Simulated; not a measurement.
# Tb4Sn2S10, r2SCAN: a self-consistent calculation at fixed positions

Program: an electronic-structure code (development build), plane waves with its own PAW datasets. The cell is a known structure type with other elements put in, then strained and with its atoms displaced. It was generated, and needn't be a real material.

## Input

Lengths are in Å, energies in eV and positions fractional. Keys for the starting density, mixing and convergence are left out.

```yaml
crystal:
  lattice:
    - [7.903924, -0.039461, 0.037775]
    - [-0.057613, 11.414618, 0.058755]
    - [0.018668, 0.019889, 3.934342]
  atoms:
    - { symbol: Tb, position: [0.502056, 0.165447, 0.364711] }
    - { symbol: Tb, position: [0.563596, 0.806904, 0.464638] }
    - { symbol: Tb, position: [0.018849, 0.343172, 0.481832] }
    - { symbol: Tb, position: [0.020989, 0.647607, 0.444154] }
    - { symbol: Sn, position: [0.970141, 0.018489, 0.042977] }
    - { symbol: Sn, position: [0.46715, 0.482867, 0.020009] }
    - { symbol: S, position: [0.842558, 0.095463, 0.494552] }
    - { symbol: S, position: [0.159761, 0.902307, 0.479022] }
    - { symbol: S, position: [0.330702, 0.418374, 0.473263] }
    - { symbol: S, position: [0.655104, 0.613384, 0.587816] }
    - { symbol: S, position: [0.149017, 0.207039, 0.928437] }
    - { symbol: S, position: [0.835839, 0.798015, 0.021563] }
    - { symbol: S, position: [0.694094, 0.28309, 0.954683] }
    - { symbol: S, position: [0.346223, 0.683883, 0.97454] }
    - { symbol: S, position: [0.463397, 0.969537, 0.07976] }
    - { symbol: S, position: [0.967813, 0.470708, 0.952814] }
kpoints:
  mp_grid: { grid: [3, 2, 5], shift: [0.0, 0.0, 0.0] }
magnetization:
  spin_polarized: false
scf:
  occupations: { method: fermi_dirac, width: 0.0283 }
  lower_state_search: standard
hamiltonian:
  pseudopotentials: { kind: paw }
  xc: r2scan
basis:
  ecutwfc: 500
```

## Result

- Free energy: -60959.8917 eV per cell, -3809.9932 eV per atom (its zero depends on the PAW datasets)
- Energy extrapolated to zero smearing: -60959.8851 eV per cell
- Valence electrons: 164
- k-points at the start of the run: 16
- Spin: not polarised

Electrons near each atom are the smooth valence density's integral over a sphere (radii in Å: Tb 1.40, Sn 1.40, S 1.32). The spheres may overlap, only waves up to 11 Å⁻¹ are summed, and the values aren't ionic charges.

| Atom | Electrons |
|---|---|
| Tb 1 | 16.77 |
| Tb 2 | 16.90 |
| Tb 3 | 17.00 |
| Tb 4 | 16.64 |
| Sn 5 | 12.27 |
| Sn 6 | 12.32 |
| S 7 | 5.55 |
| S 8 | 5.17 |
| S 9 | 5.64 |
| S 10 | 5.43 |
| S 11 | 5.41 |
| S 12 | 5.34 |
| S 13 | 5.31 |
| S 14 | 5.34 |
| S 15 | 5.41 |
| S 16 | 5.59 |

Long-wave Fourier components of the smooth valence density, as the integral over the cell of the density times exp(-iG·r), in electrons:

| h k l | d, Å | Re | Im |
|---|---|---|---|
| 0 1 0 | 11.414 | -5.50 | -1.53 |
| 1 0 0 | 7.903 | 2.43 | 2.88 |
| 1 -1 0 | 6.529 | -2.05 | 13.4 |
| 1 1 0 | 6.467 | -12.0 | 4.09 |
| 0 2 0 | 5.707 | -8.21 | -2.64 |
| 1 -2 0 | 4.649 | 4.40 | -6.98 |
| 1 2 0 | 4.605 | 9.33 | -5.55 |
| 2 0 0 | 3.952 | 61.4 | -6.12 |
| 0 0 1 | 3.934 | -22.8 | -20.7 |
| 0 3 0 | 3.805 | 0.66 | -9.19 |
| 2 -1 0 | 3.746 | -9.36 | 3.56 |
| 0 1 1 | 3.731 | 2.29 | -14.1 |
| 2 1 0 | 3.723 | 0.81 | -5.20 |
| 0 1 -1 | 3.708 | 6.84 | 2.37 |

This state isn't known to be the ground state. Spin polarisation was switched off, and a magnetic state may lie much lower.
